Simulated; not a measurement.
# B2Cl, a composed functional: a self-consistent calculation at fixed positions

Program: an electronic-structure code (development build), plane waves with its own PAW datasets. The cell is a known structure type with other elements put in, then strained and with its atoms displaced. It was generated, and needn't be a real material.

## Input

Lengths are in Å, energies in eV and positions fractional. Keys for the starting density, mixing and convergence are left out.

```yaml
crystal:
  lattice:
    - [3.247539, -0.012257, -0.089159]
    - [-1.634385, 2.84337, 0.024888]
    - [-0.101853, -0.025974, 3.617954]
  atoms:
    - { symbol: B, position: [0.306444, 0.665449, 0.500445] }
    - { symbol: B, position: [0.67268, 0.345927, 0.503718] }
    - { symbol: Cl, position: [0.992123, 0.997721, 0.997664] }
kpoints:
  mp_grid: { grid: [4, 4, 3], shift: [0, 0, 0] }
magnetization:
  spin_polarized: false
scf:
  occupations: { method: fermi_dirac }
hamiltonian:
  pseudopotentials: { kind: paw }
  xc:
    exchange: pbe
    correlation: pbe
    exx: [{ coeff: 0.155, omega: 0.716 }, { coeff: 0.095 }]
basis:
  ecutwfc: 420
```

## Result

The hybrid ran on the mesh above. Its free energy and density were then corrected to a 6×6×5 mesh, by adding the change that a PBE run showed between the two meshes.

- Free energy: -1388.0722 eV per cell, -462.6907 eV per atom (its zero depends on the PAW datasets)
- Valence electrons: 13
- k-points at the start of the run: 26
- Spin: not polarised

Electrons near each atom are the smooth valence density's integral over a sphere (radii in Å: B 1.15, Cl 1.28). The spheres may overlap, only waves up to 11 Å⁻¹ are summed, and the values aren't ionic charges.

| Atom | Electrons |
|---|---|
| B 1 | 2.69 |
| B 2 | 2.69 |
| Cl 3 | 6.21 |

Long-wave Fourier components of the smooth valence density, as its integral over the cell times exp(-iG·r), in electrons:

| h k l | d, Å | Re | Im |
|---|---|---|---|
| 0 0 1 | 3.614 | 0.83 | 0.10 |
| 0 1 0 | 2.837 | 1.95 | 0.09 |
| 1 -1 0 | 2.826 | 1.91 | -0.01 |
| 1 0 0 | 2.806 | 2.26 | 0.10 |
| 1 0 -1 | 2.278 | 2.59 | 0.11 |
| 1 -1 -1 | 2.272 | 2.84 | 0.13 |
| 0 1 -1 | 2.247 | 2.75 | -0.02 |
| 0 1 1 | 2.216 | 2.68 | 0.02 |
| 1 -1 1 | 2.183 | 2.59 | 0.15 |
| 1 0 1 | 2.159 | 2.24 | 0.14 |
| 0 0 2 | 1.807 | 1.94 | 0.01 |
| 1 -2 0 | 1.640 | 0.63 | 0.02 |
| 1 1 0 | 1.628 | 0.41 | 0.03 |
| 2 -1 0 | 1.622 | 0.40 | 0.03 |

This state isn't known to be the ground state.
